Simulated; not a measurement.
# Sr2RuO4, PBE: a self-consistent calculation at fixed positions

Program: an electronic-structure code (development build), plane waves with its own PAW datasets. The cell matches entry 1008660 of the Crystallography Open Database, at 1.029 times its volume per atom.

## Input

Lengths are in Å, energies in eV and positions fractional. Keys for the starting density, mixing and convergence are left out.

```yaml
crystal:
  lattice:
    - [0.0, 3.900795, 0.0]
    - [3.900795, 0.0, 0.0]
    - [1.950397, 1.950397, -6.418989]
  atoms:
    - { symbol: Sr, position: [0.3526, 0.3526, 0.2948] }
    - { symbol: Sr, position: [0.6474, 0.6474, 0.7052] }
    - { symbol: Ru, position: [0.0, 0.0, 0.0] }
    - { symbol: O, position: [0.5, 0.0, 0.0] }
    - { symbol: O, position: [0.0, 0.5, 0.0] }
    - { symbol: O, position: [0.1625, 0.1625, 0.675] }
    - { symbol: O, position: [0.8375, 0.8375, 0.325] }
kpoints:
  mp_grid: { grid: [5, 5, 3], shift: [0.5, 0.5, 0.0] }
magnetization:
  spin_polarized: false
scf:
  occupations: { method: fermi_dirac }
  lower_state_search: "off"
hamiltonian:
  pseudopotentials: { kind: paw }
  xc: pbe
basis:
  ecutwfc: 420
```

## Result

- Free energy: -15241.6796 eV per cell, -2177.3828 eV per atom (its zero depends on the PAW datasets)
- Energy extrapolated to zero smearing: -15241.6152 eV per cell
- Valence electrons: 60
- k-points at the start of the run: 24
- Spin: not polarised

Electrons near each atom are the smooth valence density's integral over a sphere (radii in Å: Sr 1.40, Ru 1.40, O 0.95). The spheres may overlap, only waves up to 11 Å⁻¹ are summed, and the values aren't ionic charges.

| Atom | Electrons |
|---|---|
| Sr 1 | 8.09 |
| Sr 2 | 8.09 |
| Ru 3 | 15.78 |
| O 4 | 5.74 |
| O 5 | 5.74 |
| O 6 | 5.62 |
| O 7 | 5.62 |

Long-wave Fourier components of the smooth valence density, as its integral over the cell times exp(-iG·r), in electrons:

| h k l | d, Å | Re | Im |
|---|---|---|---|
| 0 0 1 | 6.419 | 15.6 | 0.00 |
| 0 1 0 | 3.732 | 9.47 | 0.00 |
| 0 1 1 | 3.732 | 9.47 | 0.00 |
| 1 0 0 | 3.732 | 9.47 | 0.00 |
| 1 0 1 | 3.732 | 9.47 | 0.00 |
| 0 0 2 | 3.209 | 5.20 | 0.00 |
| 0 1 2 | 2.883 | 8.58 | 0.00 |
| 0 1 -1 | 2.883 | 8.58 | 0.00 |
| 1 0 2 | 2.883 | 8.58 | 0.00 |
| 1 0 -1 | 2.883 | 8.58 | 0.00 |
| 1 1 1 | 2.758 | 17.3 | 0.00 |
| 1 -1 0 | 2.758 | 17.3 | 0.00 |
| 1 1 0 | 2.534 | -5.59 | 0.00 |
| 1 -1 1 | 2.534 | -5.59 | 0.00 |

This state isn't known to be the ground state.
